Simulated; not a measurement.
# CdEr, HSE06: a self-consistent calculation at fixed positions

Program: an electronic-structure code (development build), plane waves with its own PAW datasets. The cell is a known structure type with other elements put in, at an estimated volume. It was generated, and needn't be a real material.

## Input

Lengths are in Å, energies in eV and positions fractional. Keys for the starting density, mixing and convergence are left out.

```yaml
crystal:
  lattice:
    - [3.6496, 0.0, 0.0]
    - [0.0, 3.6496, 0.0]
    - [0.0, 0.0, 3.6496]
  atoms:
    - { symbol: Cd, position: [0.5, 0.5, 0.5] }
    - { symbol: Er, position: [0.0, 0.0, 0.0], spin: 3.0 }
kpoints:
  mp_grid: { grid: [3, 3, 3], shift: [0, 0, 0] }
magnetization:
  spin_polarized: true
scf:
  occupations: { method: fermi_dirac, width: 0.096 }
hamiltonian:
  pseudopotentials: { kind: paw }
  xc: hse06
basis:
  ecutwfc: 420
```

## Result

The hybrid ran on the mesh above. Its free energy and density were then corrected to a 5×5×5 mesh, by adding the change that a PBE run showed between the two meshes.

- Free energy: -20346.2030 eV per cell, -10173.1015 eV per atom (its zero depends on the PAW datasets)
- Valence electrons: 42
- Spin: collinear
- Total spin moment of the cell: about 3.3 μB

Electrons near each atom are the smooth valence density's integral over a sphere (radii in Å: Cd 1.40, Er 1.40). The spheres may overlap, only waves up to 11 Å⁻¹ are summed, and the values aren't ionic charges. The spin moments are the program's own, from other spheres that don't overlap.

| Atom | Electrons | Spin moment, μB |
|---|---|---|
| Cd 1 | 18.92 | 0.07 |
| Er 2 | 19.72 | 3.08 |

Long-wave Fourier components of the smooth valence density, as its integral over the cell times exp(-iG·r), in electrons:

| h k l | d, Å | Re | Im |
|---|---|---|---|
| 0 0 1 | 3.650 | 0.86 | 0.00 |
| 0 1 0 | 3.650 | 0.86 | 0.00 |
| 1 0 0 | 3.650 | 0.86 | 0.00 |
| 0 1 1 | 2.581 | 24.8 | 0.00 |
| 0 1 -1 | 2.581 | 24.8 | 0.00 |
| 1 0 1 | 2.581 | 24.8 | 0.00 |
| 1 0 -1 | 2.581 | 24.8 | 0.00 |
| 1 1 0 | 2.581 | 24.8 | 0.00 |
| 1 -1 0 | 2.581 | 24.8 | 0.00 |
| 1 1 1 | 2.107 | 1.06 | 0.00 |
| 1 1 -1 | 2.107 | 1.06 | 0.00 |
| 1 -1 1 | 2.107 | 1.06 | 0.00 |
| 1 -1 -1 | 2.107 | 1.06 | 0.00 |
| 0 0 2 | 1.825 | 17.2 | 0.00 |

This state isn't known to be the ground state. A hybrid can settle in a wrong state on a partly filled d or f shell, so these values are doubtful.
